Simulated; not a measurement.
# Zn2Al2B2P, ωPBEh: a self-consistent calculation at fixed positions

Program: an electronic-structure code (development build), plane waves with its own PAW datasets. The cell is a crystal's, with a point defect. It was generated, and needn't be a real material.

## Input

Lengths are in Å, energies in eV and positions fractional. Keys for the starting density, mixing and convergence are left out.

```yaml
crystal:
  lattice:
    - [3.943506, -0.005901, -0.00578]
    - [-0.005901, 3.949555, 0.00269]
    - [-0.008761, 0.004077, 6.033503]
  atoms:
    - { symbol: Zn, position: [0.996693, 0.99123, 0.010324] }
    - { symbol: Zn, position: [0.486831, 0.500185, 0.002448] }
    - { symbol: Al, position: [0.49375, 0.008193, 0.732157] }
    - { symbol: Al, position: [0.005309, 0.516038, 0.291685] }
    - { symbol: B, position: [0.517175, 0.002013, 0.277109] }
    - { symbol: B, position: [0.996689, 0.486962, 0.723644] }
    - { symbol: P, position: [0.053887, 0.029312, 0.450747] }
kpoints:
  mp_grid: { grid: [3, 3, 2], shift: [0, 0, 0] }
magnetization:
  spin_polarized: false
scf:
  occupations: { method: fermi_dirac }
hamiltonian:
  pseudopotentials: { kind: paw }
  xc: wpbeh
basis:
  ecutwfc: 420
```

## Result

The hybrid ran on the mesh above. Its free energy and density were then corrected to a 5×5×3 mesh, by adding the change that a PBE run showed between the two meshes.

- Free energy: -8777.4465 eV per cell, -1253.9209 eV per atom (its zero depends on the PAW datasets)
- Valence electrons: 41
- k-points at the start of the run: 10
- Spin: not polarised

Electrons near each atom are the smooth valence density's integral over a sphere (radii in Å: Zn 1.40, Al 1.40, B 1.15, P 1.39). The spheres may overlap, only waves up to 11 Å⁻¹ are summed, and the values aren't ionic charges.

| Atom | Electrons |
|---|---|
| Zn 1 | 11.53 |
| Zn 2 | 11.49 |
| Al 3 | 2.16 |
| Al 4 | 2.60 |
| B 5 | 2.48 |
| B 6 | 2.30 |
| P 7 | 5.06 |

Long-wave Fourier components of the smooth valence density, as its integral over the cell times exp(-iG·r), in electrons:

| h k l | d, Å | Re | Im |
|---|---|---|---|
| 0 0 1 | 6.034 | 16.3 | -2.00 |
| 0 1 0 | 3.950 | 2.70 | -0.08 |
| 1 0 0 | 3.943 | 2.69 | -1.39 |
| 0 1 1 | 3.307 | -1.82 | -1.82 |
| 1 0 -1 | 3.305 | -1.97 | -0.43 |
| 0 1 -1 | 3.303 | -2.05 | 3.60 |
| 1 0 1 | 3.296 | -2.10 | 0.68 |
| 0 0 2 | 3.017 | 14.9 | -0.10 |
| 1 -1 0 | 2.795 | 14.8 | 0.27 |
| 1 1 0 | 2.786 | 14.5 | 0.59 |
| 1 -1 -1 | 2.539 | 14.5 | 1.46 |
| 1 -1 1 | 2.533 | 14.5 | -0.36 |
| 1 1 -1 | 2.531 | 14.5 | 2.62 |
| 1 1 1 | 2.529 | 14.7 | 0.91 |

This state isn't known to be the ground state.
